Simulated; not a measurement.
# O6Ba2Si2La, PBE: a self-consistent calculation at fixed positions

Program: an electronic-structure code (development build), plane waves with its own PAW datasets. The cell is a known structure type with other elements put in, then strained and with its atoms displaced. It was generated, and needn't be a real material.

## Input

Lengths are in Å, energies in eV and positions fractional. Keys for the starting density, mixing and convergence are left out.

```yaml
crystal:
  lattice:
    - [0.094526, 5.777216, -0.064058]
    - [5.091571, -2.804767, 0.024653]
    - [-1.610829, 2.929592, -6.27035]
  atoms:
    - { symbol: O, position: [0.315928, 0.406234, 0.832279] }
    - { symbol: O, position: [0.744087, 0.612823, 0.193835] }
    - { symbol: Ba, position: [0.213884, 0.784832, 0.310082] }
    - { symbol: Ba, position: [0.784321, 0.286868, 0.717321] }
    - { symbol: O, position: [0.311511, 0.778236, 0.725583] }
    - { symbol: O, position: [0.224418, 0.238725, 0.268876] }
    - { symbol: O, position: [0.678648, 0.219854, 0.274422] }
    - { symbol: O, position: [0.752047, 0.763044, 0.728835] }
    - { symbol: Si, position: [0.47242, 0.626131, 0.734281] }
    - { symbol: Si, position: [0.551391, 0.370607, 0.239143] }
    - { symbol: La, position: [0.969517, 0.996022, 0.002408] }
kpoints:
  mp_grid: { grid: [4, 4, 3], shift: [0.0, 0.0, 0.5] }
magnetization:
  spin_polarized: false
scf:
  occupations: { method: fermi_dirac }
  lower_state_search: "off"
hamiltonian:
  pseudopotentials: { kind: paw }
  xc: pbe
basis:
  ecutwfc: 420
```

## Result

- Free energy: -22832.6956 eV per cell, -2075.6996 eV per atom (its zero depends on the PAW datasets)
- Energy extrapolated to zero smearing: -22832.6145 eV per cell
- Valence electrons: 75
- k-points at the start of the run: 26
- Spin: not polarised

Electrons near each atom are the smooth valence density's integral over a sphere (radii in Å: O 0.95, Ba 1.40, Si 1.40, La 1.40). The spheres may overlap, only waves up to 11 Å⁻¹ are summed, and the values aren't ionic charges.

| Atom | Electrons |
|---|---|
| O 1 | 5.95 |
| O 2 | 5.99 |
| Ba 3 | 7.38 |
| Ba 4 | 7.41 |
| O 5 | 5.80 |
| O 6 | 5.79 |
| O 7 | 5.90 |
| O 8 | 6.00 |
| Si 9 | 8.67 |
| Si 10 | 8.17 |
| La 11 | 8.28 |

Long-wave Fourier components of the smooth valence density, as its integral over the cell times exp(-iG·r), in electrons:

| h k l | d, Å | Re | Im |
|---|---|---|---|
| 0 0 1 | 6.240 | 5.61 | -0.13 |
| 0 1 0 | 4.966 | -2.14 | 0.57 |
| 1 0 0 | 4.895 | -0.85 | 2.17 |
| 1 -1 1 | 4.816 | -1.18 | 1.60 |
| 1 0 1 | 4.528 | 3.88 | -0.67 |
| 0 1 -1 | 4.485 | 10.1 | 1.29 |
| 1 -1 0 | 4.361 | 5.90 | -2.15 |
| 0 1 1 | 3.476 | -6.33 | -3.20 |
| 1 -1 2 | 3.430 | 2.67 | 3.16 |
| 1 0 -1 | 3.409 | 3.33 | 3.28 |
| 0 0 2 | 3.120 | -27.4 | 1.42 |
| 1 0 2 | 3.054 | 18.6 | -2.17 |
| 0 1 -2 | 3.012 | 2.48 | -0.27 |
| 1 1 0 | 2.988 | 7.01 | -0.02 |

This state isn't known to be the ground state.
